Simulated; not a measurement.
# GeSe2, BLYP: a self-consistent calculation at fixed positions

Program: an electronic-structure code (development build), plane waves with its own PAW datasets. The system is an isolated atom, molecule or cluster in a periodic box.

## Input

Lengths are in Å, energies in eV and positions fractional. Keys for the starting density, mixing and convergence are left out.

```yaml
crystal:
  lattice:
    - [9.402779, 0.0, 0.0]
    - [0.0, 12.136426, 0.0]
    - [0.0, 0.0, 9.759229]
  atoms:
    - { symbol: Ge, position: [0.466522926, 0.504358628, 0.430613127] }
    - { symbol: Se, position: [0.446937264, 0.346267705, 0.566877435] }
    - { symbol: Se, position: [0.553062736, 0.653732295, 0.569386873] }
kpoints:
  mp_grid: { grid: [1, 1, 1], shift: [0.0, 0.0, 0.0] }
magnetization:
  spin_polarized: false
scf:
  occupations: { method: fermi_dirac }
  lower_state_search: "off"
hamiltonian:
  pseudopotentials: { kind: paw }
  xc: blyp
basis:
  ecutwfc: 420
```

## Result

- Free energy: -15264.0602 eV per cell, -5088.0201 eV per atom (its zero depends on the PAW datasets)
- Energy extrapolated to zero smearing: -15263.9002 eV per cell
- Valence electrons: 46
- k-points at the start of the run: 1
- Spin: not polarised

Electrons near each atom are the smooth valence density's integral over a sphere (radii in Å: Ge 1.40, Se 1.40). The spheres may overlap, only waves up to 11 Å⁻¹ are summed, and the values aren't ionic charges.

| Atom | Electrons |
|---|---|
| Ge 1 | 12.69 |
| Se 2 | 14.75 |
| Se 3 | 14.72 |

Long-wave Fourier components of the smooth valence density, as its integral over the cell times exp(-iG·r), in electrons:

| h k l | d, Å | Re | Im |
|---|---|---|---|
| 0 1 0 | 12.136 | -31.2 | 0.37 |
| 0 0 1 | 9.759 | -40.0 | 7.19 |
| 1 0 0 | 9.403 | -41.8 | -2.75 |
| 0 1 1 | 7.605 | 27.1 | -1.94 |
| 0 1 -1 | 7.605 | 27.1 | 1.47 |
| 1 1 0 | 7.433 | 20.6 | 2.31 |
| 1 -1 0 | 7.433 | 36.4 | 3.02 |
| 1 0 1 | 6.771 | 35.3 | -3.87 |
| 1 0 -1 | 6.771 | 37.6 | 8.68 |
| 0 2 0 | 6.068 | 2.20 | -0.67 |
| 1 1 1 | 5.913 | -16.8 | -3.94 |
| 1 1 -1 | 5.913 | -19.1 | -0.25 |
| 1 -1 1 | 5.913 | -30.7 | 1.95 |
| 1 -1 -1 | 5.913 | -32.9 | -7.05 |

This state isn't known to be the ground state.
